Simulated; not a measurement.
# Cu2S4Ga2, a composed functional: a self-consistent calculation at fixed positions

Program: an electronic-structure code (development build), plane waves with its own PAW datasets. The cell is a known structure type with other elements put in, then strained and with its atoms displaced. It was generated, and needn't be a real material.

## Input

Lengths are in Å, energies in eV and positions fractional. Keys for the starting density, mixing and convergence are left out.

```yaml
crystal:
  lattice:
    - [-0.110334, 5.703783, -0.031729]
    - [5.402847, -0.110334, -0.034076]
    - [2.680111, 2.828247, -5.227117]
  atoms:
    - { symbol: Cu, position: [0.007442, 0.037276, 0.99087] }
    - { symbol: Cu, position: [0.700146, 0.225776, 0.510576] }
    - { symbol: S, position: [0.337645, 0.366321, 0.8062] }
    - { symbol: S, position: [0.648845, 0.112832, 0.21892] }
    - { symbol: S, position: [0.86209, 0.855973, 0.739603] }
    - { symbol: S, position: [0.142641, 0.622933, 0.243869] }
    - { symbol: Ga, position: [0.505493, 0.527971, 0.012267] }
    - { symbol: Ga, position: [0.236495, 0.724477, 0.504935] }
kpoints:
  mp_grid: { grid: [4, 4, 4], shift: [0.5, 0.0, 0.0] }
magnetization:
  spin_polarized: false
scf:
  occupations: { method: fermi_dirac, width: 0.0355 }
  lower_state_search: "off"
hamiltonian:
  pseudopotentials: { kind: paw }
  xc: { exchange: slater, correlation: pbe }
basis:
  ecutwfc: 420
```

## Result

- Free energy: -23806.6894 eV per cell, -2975.8362 eV per atom (its zero depends on the PAW datasets)
- Energy extrapolated to zero smearing: -23806.6894 eV per cell
- Valence electrons: 88
- k-points at the start of the run: 32
- Spin: not polarised

Electrons near each atom are the smooth valence density's integral over a sphere (radii in Å: Cu 1.40, S 1.32, Ga 1.40). The spheres may overlap, only waves up to 11 Å⁻¹ are summed, and the values aren't ionic charges.

| Atom | Electrons |
|---|---|
| Cu 1 | 18.90 |
| Cu 2 | 18.35 |
| S 3 | 5.47 |
| S 4 | 5.38 |
| S 5 | 5.40 |
| S 6 | 5.35 |
| Ga 7 | 12.42 |
| Ga 8 | 12.10 |

Long-wave Fourier components of the smooth valence density, as the integral over the cell of the density times exp(-iG·r), in electrons:

| h k l | d, Å | Re | Im |
|---|---|---|---|
| 0 0 1 | 5.194 | 2.30 | 1.42 |
| 1 0 1 | 5.023 | 8.47 | -4.60 |
| 1 0 0 | 4.972 | 2.34 | 4.55 |
| 0 1 1 | 4.817 | 5.25 | 3.82 |
| 0 1 0 | 4.765 | 6.51 | -7.62 |
| 1 -1 0 | 4.000 | -0.11 | 4.50 |
| 1 1 1 | 3.844 | 0.75 | -15.3 |
| 1 -1 -1 | 3.171 | 47.0 | -3.71 |
| 1 -1 1 | 3.167 | 48.4 | 15.8 |
| 1 1 2 | 3.116 | 46.6 | -9.61 |
| 1 1 0 | 3.064 | 44.0 | 13.2 |
| 1 0 2 | 2.975 | 4.68 | 7.24 |
| 1 0 -1 | 2.944 | 8.94 | -7.26 |
| 0 1 2 | 2.932 | 6.03 | -7.01 |

This state isn't known to be the ground state.
